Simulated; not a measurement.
# H2Te6, BLYP: a self-consistent calculation at fixed positions

Program: an electronic-structure code (development build), plane waves with its own PAW datasets. The cell is a known structure type with other elements put in, at an estimated volume, with no exact symmetry. It was generated, and needn't be a real material.

## Input

Lengths are in Å, energies in eV and positions fractional. Keys for the starting density, mixing and convergence are left out.

```yaml
crystal:
  lattice:
    - [3.28182904, 5.6880634, 0.00271109]
    - [-3.29385026, 5.69500371, -0.00870005]
    - [0.01045074, -0.00316713, 6.02816282]
  atoms:
    - { symbol: H, position: [0.97083, 0.013205, 0.979976] }
    - { symbol: H, position: [0.025318, 0.001148, 0.520833] }
    - { symbol: Te, position: [0.310178, 0.682001, 0.249559] }
    - { symbol: Te, position: [0.34496, 0.993043, 0.765719] }
    - { symbol: Te, position: [0.003973, 0.31835, 0.243474] }
    - { symbol: Te, position: [0.679137, 0.305732, 0.743107] }
    - { symbol: Te, position: [0.692069, 0.982865, 0.256112] }
    - { symbol: Te, position: [0.999733, 0.677324, 0.737433] }
kpoints:
  mp_grid: { grid: [3, 3, 3], shift: [0.5, 0.0, 0.5] }
magnetization:
  spin_polarized: false
scf:
  occupations: { method: fermi_dirac, width: 0.0906 }
  lower_state_search: "off"
hamiltonian:
  pseudopotentials: { kind: paw }
  xc: blyp
basis:
  ecutwfc: 420
```

## Result

- Free energy: -42007.5608 eV per cell, -5250.9451 eV per atom (its zero depends on the PAW datasets)
- Energy extrapolated to zero smearing: -42007.4251 eV per cell
- Valence electrons: 98
- k-points at the start of the run: 14
- Spin: not polarised

Electrons near each atom are the smooth valence density's integral over a sphere (radii in Å: H 0.66, Te 1.40). The spheres may overlap, only waves up to 11 Å⁻¹ are summed, and the values aren't ionic charges.

| Atom | Electrons |
|---|---|
| H 1 | 0.50 |
| H 2 | 0.50 |
| Te 3 | 13.83 |
| Te 4 | 13.83 |
| Te 5 | 13.83 |
| Te 6 | 13.83 |
| Te 7 | 13.84 |
| Te 8 | 13.84 |

Long-wave Fourier components of the smooth valence density, as its integral over the cell times exp(-iG·r), in electrons:

| h k l | d, Å | Re | Im |
|---|---|---|---|
| 0 0 1 | 6.028 | -0.25 | 0.11 |
| 0 1 0 | 5.699 | 6.79 | 1.40 |
| 1 1 0 | 5.691 | 3.45 | 2.37 |
| 1 0 0 | 5.689 | 5.48 | 0.78 |
| 0 1 -1 | 4.149 | -0.21 | -1.60 |
| 1 0 1 | 4.142 | -1.91 | -4.54 |
| 1 1 -1 | 4.141 | 0.49 | -1.80 |
| 1 1 1 | 4.136 | -1.84 | -3.17 |
| 0 1 1 | 4.134 | 2.35 | -0.03 |
| 1 0 -1 | 4.132 | 0.44 | 1.32 |
| 1 2 0 | 3.289 | -28.6 | -1.45 |
| 1 -1 0 | 3.288 | -29.6 | 2.03 |
| 2 1 0 | 3.284 | -27.0 | 0.90 |
| 0 0 2 | 3.014 | -54.6 | -0.55 |

This state isn't known to be the ground state.
